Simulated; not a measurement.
# Mn2S4K4, a composed functional: a self-consistent calculation at fixed positions

Program: an electronic-structure code (development build), plane waves with its own PAW datasets. The cell is strained, with displaced atoms. It was generated, and needn't be a real material.

## Input

Lengths are in Å, energies in eV and positions fractional. Keys for the starting density, mixing and convergence are left out.

```yaml
crystal:
  lattice:
    - [-0.091607, 0.079956, 6.012828]
    - [6.950699, 0.240021, -0.102771]
    - [3.739915, 6.133918, -2.976044]
  atoms:
    - { symbol: Mn, position: [0.244246, 0.000192, 0.988543] }
    - { symbol: Mn, position: [0.746146, 0.996878, 0.001048] }
    - { symbol: S, position: [0.903136, 0.299551, 0.793197] }
    - { symbol: S, position: [0.088469, 0.708364, 0.2] }
    - { symbol: S, position: [0.593939, 0.090292, 0.203378] }
    - { symbol: S, position: [0.402109, 0.911098, 0.787323] }
    - { symbol: K, position: [0.151386, 0.20071, 0.295543] }
    - { symbol: K, position: [0.848736, 0.805617, 0.703665] }
    - { symbol: K, position: [0.349849, 0.492835, 0.694134] }
    - { symbol: K, position: [0.64402, 0.516351, 0.287844] }
kpoints:
  mp_grid: { grid: [4, 3, 3], shift: [0.0, 0.0, 0.0] }
magnetization:
  spin_polarized: false
scf:
  occupations: { method: fermi_dirac }
  lower_state_search: "off"
hamiltonian:
  pseudopotentials: { kind: paw }
  xc:
    exchange: { pbe: { weight: 1.0, kappa: 0.775, mu: 0.1865 } }
    correlation: pbesol
basis:
  ecutwfc: 420
```

## Result

- Free energy: -17511.8487 eV per cell, -1751.1849 eV per atom (its zero depends on the PAW datasets)
- Energy extrapolated to zero smearing: -17511.6711 eV per cell
- Valence electrons: 90
- k-points at the start of the run: 19
- Spin: not polarised

Electrons near each atom are the smooth valence density's integral over a sphere (radii in Å: Mn 1.40, S 1.32, K 1.40). The spheres may overlap, only waves up to 11 Å⁻¹ are summed, and the values aren't ionic charges.

| Atom | Electrons |
|---|---|
| Mn 1 | 14.49 |
| Mn 2 | 14.52 |
| S 3 | 5.36 |
| S 4 | 5.40 |
| S 5 | 5.31 |
| S 6 | 5.33 |
| K 7 | 7.86 |
| K 8 | 7.87 |
| K 9 | 7.87 |
| K 10 | 7.88 |

Long-wave Fourier components of the smooth valence density, as its integral over the cell times exp(-iG·r), in electrons:

| h k l | d, Å | Re | Im |
|---|---|---|---|
| 0 1 1 | 6.208 | 23.0 | 1.44 |
| 0 0 1 | 6.041 | 24.0 | 0.77 |
| 0 1 0 | 5.838 | 22.5 | 0.61 |
| 1 0 0 | 5.442 | -0.08 | -0.04 |
| 1 0 -1 | 5.320 | -0.50 | 0.43 |
| 1 -1 -1 | 4.614 | 0.02 | -0.04 |
| 1 1 0 | 4.472 | -1.56 | 0.06 |
| 1 1 1 | 3.716 | -5.02 | 0.04 |
| 1 -1 -2 | 3.713 | -7.33 | 0.50 |
| 1 -1 0 | 3.622 | 6.98 | 0.21 |
| 0 1 2 | 3.596 | 32.9 | 2.15 |
| 1 1 -1 | 3.484 | 5.04 | -0.49 |
| 0 2 1 | 3.467 | 3.20 | 1.36 |
| 1 0 1 | 3.390 | 1.20 | 0.83 |

This state isn't known to be the ground state.
